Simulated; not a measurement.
# Ga2Si2Li2, HSE06: a self-consistent calculation at fixed positions

Program: an electronic-structure code (development build), plane waves with its own PAW datasets. The cell is a known structure type with other elements put in, at an estimated volume. It was generated, and needn't be a real material.

## Input

Lengths are in Å, energies in eV and positions fractional. Keys for the starting density, mixing and convergence are left out.

```yaml
crystal:
  lattice:
    - [4.169307, 0.0, 0.0]
    - [-2.084653, 3.61073, 0.0]
    - [0.0, 0.0, 6.77375]
  atoms:
    - { symbol: Ga, position: [0.3333, 0.6667, 0.059] }
    - { symbol: Ga, position: [0.6666, 0.3333, 0.559] }
    - { symbol: Si, position: [0.3333, 0.6667, 0.444] }
    - { symbol: Si, position: [0.6666, 0.3333, 0.944] }
    - { symbol: Li, position: [0.0, 0.0, 0.247] }
    - { symbol: Li, position: [0.0, 0.0, 0.747] }
kpoints:
  mp_grid: { grid: [3, 3, 2], shift: [0, 0, 0] }
magnetization:
  spin_polarized: false
scf:
  occupations: { method: fermi_dirac, width: 0.0479 }
hamiltonian:
  pseudopotentials: { kind: paw }
  xc: hse06
basis:
  ecutwfc: 420
```

## Result

The hybrid ran on the mesh above. Its free energy and density were then corrected to a 5×5×3 mesh, by adding the change that a PBE run showed between the two meshes.

- Free energy: -9250.2411 eV per cell, -1541.7068 eV per atom (its zero depends on the PAW datasets)
- Valence electrons: 40
- k-points at the start of the run: 8
- Spin: not polarised

Electrons near each atom are the smooth valence density's integral over a sphere (radii in Å: Ga 1.40, Si 1.40, Li 1.40). The spheres may overlap, only waves up to 11 Å⁻¹ are summed, and the values aren't ionic charges.

| Atom | Electrons |
|---|---|
| Ga 1 | 12.15 |
| Ga 2 | 12.15 |
| Si 3 | 3.38 |
| Si 4 | 3.38 |
| Li 5 | 2.69 |
| Li 6 | 2.69 |

Long-wave Fourier components of the smooth valence density, as the integral over the cell of the density times exp(-iG·r), in electrons:

| h k l | d, Å | Re | Im |
|---|---|---|---|
| 0 1 0 | 3.611 | -7.66 | 0.00 |
| 1 0 0 | 3.611 | -7.66 | 0.00 |
| 1 -1 0 | 3.611 | -7.66 | 0.00 |
| 0 0 2 | 3.387 | 12.6 | -11.3 |
| 0 1 1 | 3.186 | 6.70 | 13.1 |
| 0 1 -1 | 3.186 | -6.70 | 13.1 |
| 1 0 1 | 3.186 | -6.70 | -13.1 |
| 1 0 -1 | 3.186 | 6.71 | -13.1 |
| 1 -1 1 | 3.186 | 6.70 | 13.1 |
| 1 -1 -1 | 3.186 | -6.71 | 13.1 |
| 0 1 2 | 2.470 | -9.56 | 5.02 |
| 0 1 -2 | 2.470 | -9.56 | -5.02 |
| 1 0 2 | 2.470 | -9.58 | 5.02 |
| 1 0 -2 | 2.470 | -9.56 | -5.02 |

This state isn't known to be the ground state.
